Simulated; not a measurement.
# Mn5Te4H, PBE: a self-consistent calculation at fixed positions

Program: an electronic-structure code (development build), plane waves with its own PAW datasets. The cell is a crystal's, with a point defect. It was generated, and needn't be a real material.

## Input

Lengths are in Å, energies in eV and positions fractional. Keys for the starting density, mixing and convergence are left out.

```yaml
crystal:
  lattice:
    - [0.002092, 0.007082, 3.685937]
    - [5.04991, -5.049746, 1.836106]
    - [5.075287, 5.077216, -1.83035]
  atoms:
    - { symbol: Mn, position: [0.001288, 0.017383, 0.996468] }
    - { symbol: Mn, position: [0.417102, 0.878431, 0.724415] }
    - { symbol: Mn, position: [0.302632, 0.300825, 0.94921] }
    - { symbol: Mn, position: [0.548902, 0.055228, 0.29492] }
    - { symbol: Mn, position: [0.728824, 0.713323, 0.085863] }
    - { symbol: Te, position: [0.422829, 0.77679, 0.346852] }
    - { symbol: Te, position: [0.976441, 0.666637, 0.7892] }
    - { symbol: Te, position: [0.67357, 0.240694, 0.742144] }
    - { symbol: Te, position: [0.991342, 0.337234, 0.197906] }
    - { symbol: H, position: [0.208286, 0.451803, 0.526476] }
kpoints:
  mp_grid: { grid: [5, 3, 3], shift: [0.5, 0.5, 0.5] }
magnetization:
  spin_polarized: false
scf:
  occupations: { method: fermi_dirac }
  lower_state_search: "off"
hamiltonian:
  pseudopotentials: { kind: paw }
  xc: pbe
basis:
  ecutwfc: 420
```

## Result

- Free energy: -47421.4947 eV per cell, -4742.1495 eV per atom (its zero depends on the PAW datasets)
- Energy extrapolated to zero smearing: -47421.1861 eV per cell
- Valence electrons: 140
- k-points at the start of the run: 23
- Spin: not polarised

Electrons near each atom are the smooth valence density's integral over a sphere (radii in Å: Mn 1.40, Te 1.40, H 0.66). The spheres may overlap, only waves up to 11 Å⁻¹ are summed, and the values aren't ionic charges.

| Atom | Electrons |
|---|---|
| Mn 1 | 14.51 |
| Mn 2 | 14.62 |
| Mn 3 | 15.03 |
| Mn 4 | 14.54 |
| Mn 5 | 14.49 |
| Te 6 | 14.29 |
| Te 7 | 14.35 |
| Te 8 | 14.36 |
| Te 9 | 14.27 |
| H 10 | 0.54 |

Long-wave Fourier components of the smooth valence density, as its integral over the cell times exp(-iG·r), in electrons:

| h k l | d, Å | Re | Im |
|---|---|---|---|
| 0 0 1 | 7.182 | 31.3 | 0.94 |
| 0 1 0 | 7.143 | 17.2 | 3.43 |
| 0 1 -1 | 5.067 | -1.85 | -6.70 |
| 0 1 1 | 5.062 | -3.05 | -12.7 |
| 0 0 2 | 3.591 | -26.2 | 7.10 |
| 0 2 0 | 3.572 | -29.5 | 6.46 |
| 1 0 0 | 3.468 | -7.65 | 3.93 |
| 1 1 0 | 3.465 | -20.3 | -7.48 |
| 1 0 -1 | 3.462 | 18.6 | -0.54 |
| 1 1 -1 | 3.460 | 8.77 | -7.57 |
| 0 1 -2 | 3.210 | -3.02 | -9.37 |
| 0 1 2 | 3.207 | -2.15 | 2.93 |
| 0 2 -1 | 3.199 | -4.50 | 6.14 |
| 0 2 1 | 3.197 | -7.25 | -9.41 |

This state isn't known to be the ground state.
